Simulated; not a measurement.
# Er2P2O8, PBE +U: a self-consistent calculation at fixed positions

Program: an electronic-structure code (development build), plane waves with its own PAW datasets. The cell matches entry 9001658 of the Crystallography Open Database, at 0.981 times its volume per atom.

## Input

Lengths are in Å, energies in eV and positions fractional. Keys for the starting density, mixing and convergence are left out.

```yaml
crystal:
  lattice:
    - [-3.40356954, 3.40356954, 2.97929086]
    - [3.40356954, -3.40356954, 2.97929086]
    - [3.40356954, 3.40356954, -2.97929086]
  atoms:
    - { symbol: Er, position: [0.875, 0.125, 0.75], spin: 3.0 }
    - { symbol: Er, position: [0.125, 0.875, 0.25], spin: -3.0 }
    - { symbol: P, position: [0.625, 0.375, 0.25] }
    - { symbol: P, position: [0.375, 0.625, 0.75] }
    - { symbol: O, position: [0.2903, 0.216, 0.0743] }
    - { symbol: O, position: [0.216, 0.6417, 0.9257] }
    - { symbol: O, position: [0.6417, 0.216, 0.4257] }
    - { symbol: O, position: [0.216, 0.2903, 0.5743] }
    - { symbol: O, position: [0.7097, 0.784, 0.9257] }
    - { symbol: O, position: [0.784, 0.7097, 0.4257] }
    - { symbol: O, position: [0.3583, 0.784, 0.5743] }
    - { symbol: O, position: [0.784, 0.3583, 0.0743] }
  symmetry: { detect: false, time_reversal: true }
kpoints:
  mp_grid: { grid: [4, 4, 4], shift: [0.5, 0.5, 0.5] }
magnetization:
  spin_polarized: true
scf:
  occupations: { method: fermi_dirac, width: 0.0923 }
  lower_state_search: "off"
hamiltonian:
  pseudopotentials: { kind: paw }
  xc: pbe
  hubbard:
    projectors: all-electron-ortho-atomic
    sites: [{ species: Er, l: f, u: 3.46, j: 0.86 }]
basis:
  ecutwfc: 420
```

## Result

- Free energy: -30241.9389 eV per cell, -2520.1616 eV per atom (its zero depends on the PAW datasets)
- Energy extrapolated to zero smearing: -30241.9389 eV per cell
- Valence electrons: 102
- k-points at the start of the run: 32
- Spin: collinear
- Total spin moment of the cell: about 0.0 μB

Electrons near each atom are the smooth valence density's integral over a sphere (radii in Å: Er 1.40, P 1.39, O 0.95). The spheres may overlap, only waves up to 11 Å⁻¹ are summed, and the values aren't ionic charges. The spin moments are the program's own, from other spheres that don't overlap.

| Atom | Electrons | Spin moment, μB |
|---|---|---|
| Er 1 | 19.94 | 2.96 |
| Er 2 | 19.94 | -2.96 |
| P 3 | 10.11 | 0.00 |
| P 4 | 10.11 | 0.00 |
| O 5 | 5.96 | 0.00 |
| O 6 | 5.96 | 0.00 |
| O 7 | 5.96 | 0.00 |
| O 8 | 5.96 | 0.00 |
| O 9 | 5.96 | 0.00 |
| O 10 | 5.96 | 0.00 |
| O 11 | 5.96 | 0.00 |
| O 12 | 5.96 | 0.00 |

Long-wave Fourier components of the smooth valence density, as its integral over the cell times exp(-iG·r), in electrons:

| h k l | d, Å | Re | Im |
|---|---|---|---|
| 0 1 0 | 4.484 | 15.9 | 0.00 |
| 0 1 -1 | 4.484 | -15.9 | -0.01 |
| 1 0 0 | 4.484 | 15.9 | -0.01 |
| 1 0 -1 | 4.484 | 15.9 | 0.00 |
| 1 -1 1 | 3.404 | -42.6 | 0.02 |
| 1 -1 -1 | 3.404 | 42.6 | 0.00 |
| 0 1 1 | 2.711 | 7.76 | -0.01 |
| 0 1 -2 | 2.711 | -7.75 | -0.01 |
| 1 0 1 | 2.711 | -7.75 | 0.01 |
| 1 0 -2 | 2.711 | -7.76 | -0.01 |
| 1 -2 0 | 2.711 | -7.76 | 0.01 |
| 1 -2 1 | 2.711 | -7.75 | 0.01 |
| 2 -1 0 | 2.711 | -7.75 | 0.01 |
| 2 -1 -1 | 2.711 | 7.76 | -0.01 |

This state isn't known to be the ground state. An open f shell has many self-consistent states, and a run often ends in a higher one.
